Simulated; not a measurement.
# CaPb9Na2, a composed functional: a self-consistent calculation at fixed positions

Program: an electronic-structure code (development build), plane waves with its own PAW datasets. The cell is a stack of two films. It was generated, and needn't be a real material.

## Input

Lengths are in Å, energies in eV and positions fractional. Keys for the starting density, mixing and convergence are left out.

```yaml
crystal:
  lattice:
    - [4.924769, 0.01039, 0.050093]
    - [-0.01039, -4.896357, 0.074981]
    - [0.154248, -0.230883, 15.471218]
  atoms:
    - { symbol: Ca, position: [0.153737, 0.060468, 0.248327] }
    - { symbol: Pb, position: [0.665523, 0.567793, 0.24508] }
    - { symbol: Pb, position: [0.155528, 0.562297, 0.080077] }
    - { symbol: Pb, position: [0.669629, 0.070902, 0.081351] }
    - { symbol: Na, position: [0.168113, 0.355238, 0.417722] }
    - { symbol: Na, position: [0.177428, 0.357171, 0.741087] }
    - { symbol: Pb, position: [0.67924, 0.355865, 0.578137] }
    - { symbol: Pb, position: [0.687755, 0.371508, 0.901873] }
    - { symbol: Pb, position: [0.173503, 0.866689, 0.578967] }
    - { symbol: Pb, position: [0.181968, 0.859765, 0.904365] }
    - { symbol: Pb, position: [0.686513, 0.862633, 0.415824] }
    - { symbol: Pb, position: [0.670878, 0.850978, 0.740687] }
kpoints:
  mp_grid: { grid: [4, 4, 2], shift: [0.0, 0.5, 0.0] }
magnetization:
  spin_polarized: false
scf:
  occupations: { method: fermi_dirac }
  lower_state_search: "off"
hamiltonian:
  pseudopotentials: { kind: paw }
  xc: { exchange: { b88: 0.67, slater: 0.33 }, correlation: lyp }
basis:
  ecutwfc: 420
```

## Result

- Free energy: -110848.2352 eV per cell, -9237.3529 eV per atom (its zero depends on the PAW datasets)
- Energy extrapolated to zero smearing: -110848.1301 eV per cell
- Valence electrons: 154
- k-points at the start of the run: 16
- Spin: not polarised

Electrons near each atom are the smooth valence density's integral over a sphere (radii in Å: Ca 1.40, Pb 1.40, Na 1.40). The spheres may overlap, only waves up to 11 Å⁻¹ are summed, and the values aren't ionic charges.

| Atom | Electrons |
|---|---|
| Ca 1 | 8.39 |
| Pb 2 | 12.07 |
| Pb 3 | 12.01 |
| Pb 4 | 12.01 |
| Na 5 | 8.27 |
| Na 6 | 8.25 |
| Pb 7 | 11.99 |
| Pb 8 | 11.99 |
| Pb 9 | 11.98 |
| Pb 10 | 11.99 |
| Pb 11 | 12.03 |
| Pb 12 | 11.99 |

Long-wave Fourier components of the smooth valence density, as its integral over the cell times exp(-iG·r), in electrons:

| h k l | d, Å | Re | Im |
|---|---|---|---|
| 0 0 1 | 15.463 | 1.95 | 3.12 |
| 0 0 2 | 7.732 | 3.99 | -3.90 |
| 0 0 3 | 5.154 | -4.53 | 2.54 |
| 1 0 0 | 4.924 | -1.76 | 9.68 |
| 0 1 0 | 4.895 | 0.73 | 5.84 |
| 1 0 1 | 4.720 | 3.34 | -2.66 |
| 0 1 1 | 4.708 | -3.38 | 1.71 |
| 1 0 -1 | 4.665 | -1.31 | -1.97 |
| 0 1 -1 | 4.626 | -3.12 | -4.16 |
| 0 1 2 | 4.193 | -0.03 | -2.07 |
| 1 0 2 | 4.192 | 1.83 | -3.97 |
| 1 0 -2 | 4.116 | 4.62 | -3.10 |
| 0 1 -2 | 4.080 | 4.21 | -3.94 |
| 0 0 4 | 3.866 | -5.89 | -2.15 |

This state isn't known to be the ground state.
